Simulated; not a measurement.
# Sn4V4Fe8, PBE: a self-consistent calculation at fixed positions

Program: an electronic-structure code (development build), plane waves with its own PAW datasets. The cell is disordered. It was generated, and needn't be a real material.

## Input

Lengths are in Å, energies in eV and positions fractional. Keys for the starting density, mixing and convergence are left out.

```yaml
crystal:
  lattice:
    - [7.862162, 0.524173, -0.46568]
    - [0.562997, 6.292874, 0.819504]
    - [-1.351348, 0.982835, 5.171028]
  atoms:
    - { symbol: Sn, position: [0.312523, 0.029402, 0.348752] }
    - { symbol: Sn, position: [0.715455, 0.936471, 0.008125] }
    - { symbol: Sn, position: [0.747662, 0.126648, 0.573871] }
    - { symbol: Sn, position: [0.211489, 0.747113, 0.136127] }
    - { symbol: V, position: [0.21477, 0.487643, 0.702727] }
    - { symbol: V, position: [0.4255, 0.368631, 0.437225] }
    - { symbol: V, position: [0.394229, 0.932379, 0.864875] }
    - { symbol: V, position: [0.713918, 0.52889, 0.271122] }
    - { symbol: Fe, position: [0.519134, 0.178267, 0.134107] }
    - { symbol: Fe, position: [0.994749, 0.030628, 0.183869] }
    - { symbol: Fe, position: [0.937625, 0.349908, 0.783544] }
    - { symbol: Fe, position: [0.62954, 0.437015, 0.839793] }
    - { symbol: Fe, position: [0.064397, 0.998964, 0.658651] }
    - { symbol: Fe, position: [0.063756, 0.338663, 0.329491] }
    - { symbol: Fe, position: [0.920603, 0.666543, 0.940418] }
    - { symbol: Fe, position: [0.900469, 0.756861, 0.483314] }
kpoints:
  mp_grid: { grid: [3, 3, 4], shift: [0.5, 0.0, 0.0] }
magnetization:
  spin_polarized: false
scf:
  occupations: { method: fermi_dirac }
  lower_state_search: "off"
hamiltonian:
  pseudopotentials: { kind: paw }
  xc: pbe
basis:
  ecutwfc: 420
```

## Result

- Free energy: -71575.4035 eV per cell, -4473.4627 eV per atom (its zero depends on the PAW datasets)
- Energy extrapolated to zero smearing: -71574.9302 eV per cell
- Valence electrons: 236
- k-points at the start of the run: 19
- Spin: not polarised

Electrons near each atom are the smooth valence density's integral over a sphere (radii in Å: Sn 1.40, V 1.40, Fe 1.40). The spheres may overlap, only waves up to 11 Å⁻¹ are summed, and the values aren't ionic charges.

| Atom | Electrons |
|---|---|
| Sn 1 | 12.81 |
| Sn 2 | 13.13 |
| Sn 3 | 12.92 |
| Sn 4 | 12.88 |
| V 5 | 11.93 |
| V 6 | 12.41 |
| V 7 | 12.37 |
| V 8 | 12.22 |
| Fe 9 | 16.15 |
| Fe 10 | 16.32 |
| Fe 11 | 15.91 |
| Fe 12 | 15.54 |
| Fe 13 | 16.17 |
| Fe 14 | 15.87 |
| Fe 15 | 16.10 |
| Fe 16 | 16.11 |

Long-wave Fourier components of the smooth valence density, as the integral over the cell of the density times exp(-iG·r), in electrons:

| h k l | d, Å | Re | Im |
|---|---|---|---|
| 1 0 0 | 7.315 | 31.9 | 11.5 |
| 0 1 0 | 5.927 | 9.70 | -15.1 |
| 1 1 0 | 5.290 | 1.96 | 8.34 |
| 1 0 -1 | 4.941 | -2.93 | 4.71 |
| 0 0 1 | 4.888 | 4.72 | -4.13 |
| 0 1 1 | 4.620 | 1.42 | 2.39 |
| 1 -1 -1 | 4.175 | -12.8 | 4.25 |
| 1 -1 0 | 4.132 | 1.78 | -30.0 |
| 1 1 1 | 3.684 | 0.93 | 3.53 |
| 2 0 0 | 3.657 | 19.4 | 5.20 |
| 2 0 -1 | 3.593 | 11.0 | -5.85 |
| 1 0 1 | 3.533 | -22.4 | 19.0 |
| 2 1 0 | 3.527 | -11.5 | -14.8 |
| 1 1 -1 | 3.504 | -8.10 | -10.9 |

This state isn't known to be the ground state. Spin polarisation was switched off, and a magnetic state may lie much lower.
